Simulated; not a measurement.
# Se4CrBe2, r2SCAN: a self-consistent calculation at fixed positions

Program: an electronic-structure code (development build), plane waves with its own PAW datasets. The cell is a known structure type with other elements put in, at an estimated volume. It was generated, and needn't be a real material.

## Input

Lengths are in Å, energies in eV and positions fractional. Keys for the starting density, mixing and convergence are left out.

```yaml
crystal:
  lattice:
    - [0.0, 3.380875, 0.0]
    - [3.859918, -1.690437, 5.336692]
    - [2.953307, 0.0, -5.336692]
  atoms:
    - { symbol: Se, position: [0.6353, 0.2706, 0.9746] }
    - { symbol: Se, position: [0.3647, 0.7294, 0.0254] }
    - { symbol: Cr, position: [0.0, 0.0, 0.0] }
    - { symbol: Se, position: [0.899, 0.798, 0.554] }
    - { symbol: Se, position: [0.101, 0.202, 0.446] }
    - { symbol: Be, position: [0.2575, 0.515, 0.32] }
    - { symbol: Be, position: [0.7425, 0.485, 0.68] }
kpoints:
  mp_grid: { grid: [6, 3, 3], shift: [0.0, 0.5, 0.5] }
magnetization:
  spin_polarized: false
scf:
  occupations: { method: fermi_dirac }
  lower_state_search: "off"
hamiltonian:
  pseudopotentials: { kind: paw }
  xc: r2scan
basis:
  ecutwfc: 500
```

## Result

- Free energy: -25482.9507 eV per cell, -3640.4215 eV per atom (its zero depends on the PAW datasets)
- Energy extrapolated to zero smearing: -25482.8488 eV per cell
- Valence electrons: 82
- k-points at the start of the run: 28
- Spin: not polarised

Electrons near each atom are the smooth valence density's integral over a sphere (radii in Å: Se 1.40, Cr 1.40, Be 1.31). The spheres may overlap, only waves up to 11 Å⁻¹ are summed, and the values aren't ionic charges.

| Atom | Electrons |
|---|---|
| Se 1 | 15.07 |
| Se 2 | 15.07 |
| Cr 3 | 13.41 |
| Se 4 | 15.05 |
| Se 5 | 15.05 |
| Be 6 | 1.51 |
| Be 7 | 1.51 |

Long-wave Fourier components of the smooth valence density, as its integral over the cell times exp(-iG·r), in electrons:

| h k l | d, Å | Re | Im |
|---|---|---|---|
| 0 1 0 | 5.961 | 14.5 | 0.00 |
| 0 0 1 | 5.521 | 12.2 | 0.00 |
| 0 1 -1 | 5.337 | 6.03 | 0.00 |
| 0 1 1 | 3.394 | -2.58 | 0.00 |
| 0 2 -1 | 3.267 | 10.7 | 0.00 |
| 1 0 0 | 3.253 | 13.1 | 0.00 |
| 1 -1 0 | 3.253 | 13.1 | 0.00 |
| 0 1 -2 | 3.047 | -7.64 | 0.00 |
| 0 2 0 | 2.981 | -28.8 | 0.00 |
| 1 0 -1 | 2.956 | -13.6 | 0.00 |
| 1 -1 1 | 2.956 | -13.6 | 0.00 |
| 0 0 2 | 2.760 | 43.9 | 0.00 |
| 1 0 1 | 2.670 | -26.5 | 0.00 |
| 1 -1 -1 | 2.670 | -26.5 | 0.00 |

This state isn't known to be the ground state.
